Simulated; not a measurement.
# Ru2Ce2Si2, PBE: a self-consistent calculation at fixed positions

Program: an electronic-structure code (development build), plane waves with its own PAW datasets. The cell is disordered. It was generated, and needn't be a real material.

## Input

Lengths are in Å, energies in eV and positions fractional. Keys for the starting density, mixing and convergence are left out.

```yaml
crystal:
  lattice:
    - [5.237021, -0.131696, 0.405731]
    - [-1.147146, 5.156536, 0.547918]
    - [-0.649197, -0.831272, 4.841732]
  atoms:
    - { symbol: Ru, position: [0.457615, 0.526818, 0.886649] }
    - { symbol: Ru, position: [0.153734, 0.466239, 0.425054] }
    - { symbol: Ce, position: [0.364259, 0.017584, 0.603549] }
    - { symbol: Ce, position: [0.788259, 0.028259, 0.125177] }
    - { symbol: Si, position: [0.906984, 0.667058, 0.746007] }
    - { symbol: Si, position: [0.211531, 0.804055, 0.091167] }
kpoints:
  mp_grid: { grid: [4, 4, 4], shift: [0.0, 0.5, 0.0] }
magnetization:
  spin_polarized: false
scf:
  occupations: { method: fermi_dirac }
  lower_state_search: "off"
hamiltonian:
  pseudopotentials: { kind: paw }
  xc: pbe
basis:
  ecutwfc: 420
```

## Result

- Free energy: -26179.8251 eV per cell, -4363.3042 eV per atom (its zero depends on the PAW datasets)
- Energy extrapolated to zero smearing: -26179.6344 eV per cell
- Valence electrons: 64
- k-points at the start of the run: 32
- Spin: not polarised

Electrons near each atom are the smooth valence density's integral over a sphere (radii in Å: Ru 1.40, Ce 1.40, Si 1.40). The spheres may overlap, only waves up to 11 Å⁻¹ are summed, and the values aren't ionic charges.

| Atom | Electrons |
|---|---|
| Ru 1 | 15.13 |
| Ru 2 | 15.11 |
| Ce 3 | 9.56 |
| Ce 4 | 9.45 |
| Si 5 | 3.58 |
| Si 6 | 3.91 |

Long-wave Fourier components of the smooth valence density, as its integral over the cell times exp(-iG·r), in electrons:

| h k l | d, Å | Re | Im |
|---|---|---|---|
| 0 1 0 | 5.161 | -10.1 | 1.92 |
| 1 0 0 | 5.102 | -5.94 | -13.8 |
| 0 0 1 | 4.943 | -0.40 | 2.97 |
| 1 -1 0 | 4.145 | 1.27 | 14.2 |
| 1 0 -1 | 3.663 | -12.3 | 24.8 |
| 0 1 -1 | 3.657 | 4.76 | 8.69 |
| 0 1 1 | 3.489 | -1.75 | 0.72 |
| 1 0 1 | 3.448 | -6.73 | 0.03 |
| 1 1 0 | 3.267 | 1.27 | 9.62 |
| 1 -1 -1 | 3.194 | 3.78 | -5.40 |
| 1 -1 1 | 3.159 | 20.2 | 7.53 |
| 1 1 -1 | 2.815 | 10.9 | -4.82 |
| 1 1 1 | 2.643 | 20.9 | 4.37 |
| 0 2 0 | 2.580 | 20.9 | -1.30 |

This state isn't known to be the ground state.
